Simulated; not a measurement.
# Ir4B4Ce2, a composed functional: a self-consistent calculation at fixed positions

Program: an electronic-structure code (development build), plane waves with its own PAW datasets. The cell is a slab in vacuum. It was generated, and needn't be a real material.

## Input

Lengths are in Å, energies in eV and positions fractional. Keys for the starting density, mixing and convergence are left out.

```yaml
crystal:
  lattice:
    - [5.443076, 0.0, 0.0]
    - [-1.681769, 5.925726, 0.0]
    - [0.0, 0.0, 20.05705075]
  atoms:
    - { symbol: Ir, position: [0.928353, 0.849462, 0.45105049] }
    - { symbol: Ir, position: [0.056582, 0.236291, 0.51226654] }
    - { symbol: Ir, position: [0.690952, 0.645619, 0.56131438] }
    - { symbol: Ir, position: [0.512661, 0.244485, 0.50637415] }
    - { symbol: B, position: [0.292814, 0.141605, 0.42379112] }
    - { symbol: B, position: [0.710584, 0.987284, 0.52391812] }
    - { symbol: B, position: [0.330755, 0.383175, 0.57620888] }
    - { symbol: B, position: [0.880016, 0.551538, 0.4980233] }
    - { symbol: Ce, position: [0.233279, 0.851925, 0.57412399] }
    - { symbol: Ce, position: [0.389639, 0.640478, 0.42881234] }
kpoints:
  mp_grid: { grid: [4, 3, 1], shift: [0.5, 0.5, 0.0] }
magnetization:
  spin_polarized: false
scf:
  occupations: { method: cold, width: 0.0468 }
  lower_state_search: "off"
hamiltonian:
  pseudopotentials: { kind: paw }
  xc:
    exchange: { pbe: { weight: 1.0, kappa: 0.755, mu: 0.1754 } }
    correlation: pbesol
efield:
  axis: 3
  dipole_correction: true
basis:
  ecutwfc: 420
```

## Result

- Free energy: -61219.8604 eV per cell, -6121.9860 eV per atom (its zero depends on the PAW datasets)
- Energy extrapolated to zero smearing: -61219.8596 eV per cell
- Valence electrons: 104
- k-points at the start of the run: 6
- Spin: not polarised

Electrons near each atom are the smooth valence density's integral over a sphere (radii in Å: Ir 1.40, B 1.15, Ce 1.40). The spheres may overlap, only waves up to 11 Å⁻¹ are summed, and the values aren't ionic charges.

| Atom | Electrons |
|---|---|
| Ir 1 | 16.26 |
| Ir 2 | 16.40 |
| Ir 3 | 16.45 |
| Ir 4 | 16.52 |
| B 5 | 2.67 |
| B 6 | 3.06 |
| B 7 | 3.08 |
| B 8 | 3.49 |
| Ce 9 | 9.44 |
| Ce 10 | 9.33 |

Long-wave Fourier components of the smooth valence density, as its integral over the cell times exp(-iG·r), in electrons:

| h k l | d, Å | Re | Im |
|---|---|---|---|
| 0 0 1 | 20.057 | -97.2 | 3.79 |
| 0 0 2 | 10.028 | 78.9 | -6.70 |
| 0 0 3 | 6.686 | -54.6 | 8.21 |
| 0 1 0 | 5.926 | 0.93 | 5.72 |
| 0 1 1 | 5.683 | -0.64 | -5.65 |
| 0 1 -1 | 5.683 | -1.68 | -0.90 |
| 1 0 0 | 5.236 | 0.72 | 1.60 |
| 0 1 2 | 5.102 | 0.32 | 1.14 |
| 0 1 -2 | 5.102 | 3.23 | -7.75 |
| 1 0 1 | 5.066 | -3.00 | -4.81 |
| 1 0 -1 | 5.066 | 0.62 | 0.41 |
| 0 0 4 | 5.014 | 30.5 | -8.26 |
| 1 0 2 | 4.642 | 5.57 | 8.56 |
| 1 0 -2 | 4.642 | -0.86 | -1.38 |

This state isn't known to be the ground state.
